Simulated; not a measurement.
# Si4S4Zr4, PBEsol: a self-consistent calculation at fixed positions

Program: an electronic-structure code (development build), plane waves with its own PAW datasets. The cell is a slab in vacuum. It was generated, and needn't be a real material.

## Input

Lengths are in Å, energies in eV and positions fractional. Keys for the starting density, mixing and convergence are left out.

```yaml
crystal:
  lattice:
    - [8.888082, 0.0, 0.0]
    - [0.047195, -3.590009, 0.0]
    - [0.0, 0.0, 23.30843993]
  atoms:
    - { symbol: Si, position: [0.981017, 0.981448, 0.36467477] }
    - { symbol: Si, position: [0.831929, 0.990828, 0.5030889] }
    - { symbol: Si, position: [0.888736, 0.552786, 0.42081773] }
    - { symbol: Si, position: [0.748032, 0.614442, 0.57956375] }
    - { symbol: S, position: [0.527274, 0.568247, 0.45782726] }
    - { symbol: S, position: [0.426592, 0.553463, 0.59165239] }
    - { symbol: S, position: [0.212681, 0.057399, 0.48650079] }
    - { symbol: S, position: [0.029938, 0.087696, 0.63532523] }
    - { symbol: Zr, position: [0.181768, 0.501154, 0.3995503] }
    - { symbol: Zr, position: [0.041246, 0.508605, 0.52126421] }
    - { symbol: Zr, position: [0.659383, 0.029442, 0.40301261] }
    - { symbol: Zr, position: [0.515684, 0.057155, 0.54154206] }
kpoints:
  mp_grid: { grid: [2, 5, 1], shift: [0.5, 0.0, 0.0] }
magnetization:
  spin_polarized: false
scf:
  occupations: { method: fermi_dirac }
  lower_state_search: "off"
hamiltonian:
  pseudopotentials: { kind: paw }
  xc: pbesol
efield:
  axis: 3
  dipole_correction: true
basis:
  ecutwfc: 420
```

## Result

- Free energy: -22543.1914 eV per cell, -1878.5993 eV per atom (its zero depends on the PAW datasets)
- Energy extrapolated to zero smearing: -22543.0426 eV per cell
- Valence electrons: 88
- k-points at the start of the run: 5
- Spin: not polarised

Electrons near each atom are the smooth valence density's integral over a sphere (radii in Å: Si 1.40, S 1.32, Zr 1.40). The spheres may overlap, only waves up to 11 Å⁻¹ are summed, and the values aren't ionic charges.

| Atom | Electrons |
|---|---|
| Si 1 | 3.50 |
| Si 2 | 3.60 |
| Si 3 | 3.80 |
| Si 4 | 3.06 |
| S 5 | 5.50 |
| S 6 | 5.55 |
| S 7 | 5.51 |
| S 8 | 4.86 |
| Zr 9 | 10.09 |
| Zr 10 | 10.22 |
| Zr 11 | 10.15 |
| Zr 12 | 10.37 |

Long-wave Fourier components of the smooth valence density, as its integral over the cell times exp(-iG·r), in electrons:

| h k l | d, Å | Re | Im |
|---|---|---|---|
| 0 0 1 | 23.308 | -76.2 | -6.29 |
| 0 0 2 | 11.654 | 47.3 | 9.25 |
| 1 0 0 | 8.887 | 2.75 | -1.14 |
| 1 0 1 | 8.304 | 0.39 | -0.90 |
| 1 0 -1 | 8.304 | -1.78 | 2.97 |
| 0 0 3 | 7.769 | -15.9 | -7.37 |
| 1 0 2 | 7.067 | -4.71 | 2.57 |
| 1 0 -2 | 7.067 | -1.76 | -4.38 |
| 1 0 3 | 5.849 | 5.62 | -3.12 |
| 1 0 -3 | 5.849 | 3.62 | 5.38 |
| 0 0 4 | 5.827 | -5.16 | 1.43 |
| 1 0 4 | 4.873 | -1.22 | 2.03 |
| 1 0 -4 | 4.873 | -1.09 | -5.86 |
| 0 0 5 | 4.662 | 11.7 | 6.34 |

This state isn't known to be the ground state.
